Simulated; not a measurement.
# CeIn5Co, PBE: a self-consistent calculation at fixed positions

Program: an electronic-structure code (development build), plane waves with its own PAW datasets. The cell is strained, with displaced atoms. It was generated, and needn't be a real material.

## Input

Lengths are in Å, energies in eV and positions fractional. Keys for the starting density, mixing and convergence are left out.

```yaml
crystal:
  lattice:
    - [4.595198, -0.017103, -0.049254]
    - [-0.017103, 4.502117, -0.043683]
    - [-0.080717, -0.071587, 7.52937]
  atoms:
    - { symbol: Ce, position: [0.971493, 0.013074, 0.997522] }
    - { symbol: In, position: [0.980625, 0.497544, 0.308598] }
    - { symbol: In, position: [0.500417, 0.995818, 0.310778] }
    - { symbol: In, position: [0.960892, 0.487765, 0.699012] }
    - { symbol: In, position: [0.513915, 0.996804, 0.689557] }
    - { symbol: Co, position: [0.988384, 0.012711, 0.500671] }
    - { symbol: In, position: [0.512599, 0.50563, 0.990791] }
kpoints:
  mp_grid: { grid: [4, 4, 3], shift: [0.0, 0.0, 0.5] }
magnetization:
  spin_polarized: true
scf:
  occupations: { method: fermi_dirac }
hamiltonian:
  pseudopotentials: { kind: paw }
  xc: pbe
basis:
  ecutwfc: 420
```

## Result

- Free energy: -39692.3802 eV per cell, -5670.3400 eV per atom (its zero depends on the PAW datasets)
- Energy extrapolated to zero smearing: -39692.2618 eV per cell
- Valence electrons: 94
- k-points at the start of the run: 26
- Spin: collinear
- Total spin moment of the cell: about 0.5 μB

Electrons near each atom are the smooth valence density's integral over a sphere (radii in Å: Ce 1.40, In 1.40, Co 1.39). The spheres may overlap, only waves up to 11 Å⁻¹ are summed, and the values aren't ionic charges. The spin moments are the program's own, from other spheres that don't overlap.

| Atom | Electrons | Spin moment, μB |
|---|---|---|
| Ce 1 | 9.45 | 0.46 |
| In 2 | 11.56 | 0.00 |
| In 3 | 11.55 | 0.00 |
| In 4 | 11.59 | 0.00 |
| In 5 | 11.59 | 0.00 |
| Co 6 | 16.67 | -0.04 |
| In 7 | 11.56 | 0.01 |

Long-wave Fourier components of the smooth valence density, as its integral over the cell times exp(-iG·r), in electrons:

| h k l | d, Å | Re | Im |
|---|---|---|---|
| 0 0 1 | 7.527 | -10.9 | 1.10 |
| 1 0 0 | 4.594 | 12.2 | 7.82 |
| 0 1 0 | 4.501 | 12.5 | -1.92 |
| 1 0 -1 | 3.960 | -14.3 | -0.11 |
| 0 1 -1 | 3.897 | -18.0 | 1.51 |
| 1 0 1 | 3.885 | -18.0 | -0.91 |
| 0 1 1 | 3.831 | -16.8 | 0.56 |
| 0 0 2 | 3.764 | 2.44 | 1.81 |
| 1 -1 0 | 3.228 | -6.11 | 1.90 |
| 1 1 0 | 3.203 | -5.51 | -3.77 |
| 1 1 -1 | 2.978 | 9.03 | -0.08 |
| 1 -1 -1 | 2.968 | 9.92 | -1.33 |
| 1 -1 1 | 2.965 | 9.70 | -0.28 |
| 1 0 -2 | 2.943 | 8.04 | -0.09 |

This state isn't known to be the ground state. An open f shell has many self-consistent states, and a run often ends in a higher one.
